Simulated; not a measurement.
# Pt5Sr, PBE: a self-consistent calculation at fixed positions

Program: an electronic-structure code (development build), plane waves with its own PAW datasets. The cell is strained, with displaced atoms. It was generated, and needn't be a real material.

## Input

Lengths are in Å, energies in eV and positions fractional. Keys for the starting density, mixing and convergence are left out.

```yaml
crystal:
  lattice:
    - [5.419949, -0.026309, -0.02892]
    - [-2.732759, 4.628189, 0.041796]
    - [-0.023385, 0.025523, 4.281838]
  atoms:
    - { symbol: Pt, position: [0.460606, 0.958741, 0.498297] }
    - { symbol: Pt, position: [0.54372, 0.489705, 0.511424] }
    - { symbol: Pt, position: [0.022667, 0.506281, 0.509865] }
    - { symbol: Pt, position: [0.354888, 0.675553, 0.979531] }
    - { symbol: Pt, position: [0.642638, 0.328677, 0.003975] }
    - { symbol: Sr, position: [0.025892, 0.031668, 0.034211] }
kpoints:
  mp_grid: { grid: [4, 4, 4], shift: [0.5, 0.5, 0.0] }
magnetization:
  spin_polarized: false
scf:
  occupations: { method: fermi_dirac }
  lower_state_search: "off"
hamiltonian:
  pseudopotentials: { kind: paw }
  xc: pbe
basis:
  ecutwfc: 420
```

## Result

- Free energy: -66160.5729 eV per cell, -11026.7622 eV per atom (its zero depends on the PAW datasets)
- Energy extrapolated to zero smearing: -66160.4826 eV per cell
- Valence electrons: 100
- k-points at the start of the run: 32
- Spin: not polarised

Electrons near each atom are the smooth valence density's integral over a sphere (radii in Å: Pt 1.40, Sr 1.40). The spheres may overlap, only waves up to 11 Å⁻¹ are summed, and the values aren't ionic charges.

| Atom | Electrons |
|---|---|
| Pt 1 | 17.37 |
| Pt 2 | 17.30 |
| Pt 3 | 17.28 |
| Pt 4 | 17.27 |
| Pt 5 | 17.25 |
| Sr 6 | 8.16 |

Long-wave Fourier components of the smooth valence density, as its integral over the cell times exp(-iG·r), in electrons:

| h k l | d, Å | Re | Im |
|---|---|---|---|
| 1 -1 0 | 4.693 | -20.1 | -3.15 |
| 1 0 0 | 4.654 | -24.6 | -2.93 |
| 0 1 0 | 4.615 | -21.4 | 2.11 |
| 0 0 1 | 4.281 | -7.40 | 1.73 |
| 1 -1 -1 | 3.187 | 8.90 | 3.78 |
| 0 1 1 | 3.157 | 4.14 | -6.73 |
| 1 0 -1 | 3.156 | 0.33 | 2.23 |
| 1 0 1 | 3.146 | 2.44 | -1.23 |
| 1 -1 1 | 3.139 | 6.05 | 0.98 |
| 0 1 -1 | 3.120 | 7.47 | -0.33 |
| 2 -1 0 | 2.710 | 14.8 | 10.4 |
| 1 -2 0 | 2.687 | 14.5 | 7.45 |
| 1 1 0 | 2.664 | 13.9 | -6.39 |
| 2 -2 0 | 2.347 | 14.8 | -7.29 |

This state isn't known to be the ground state.
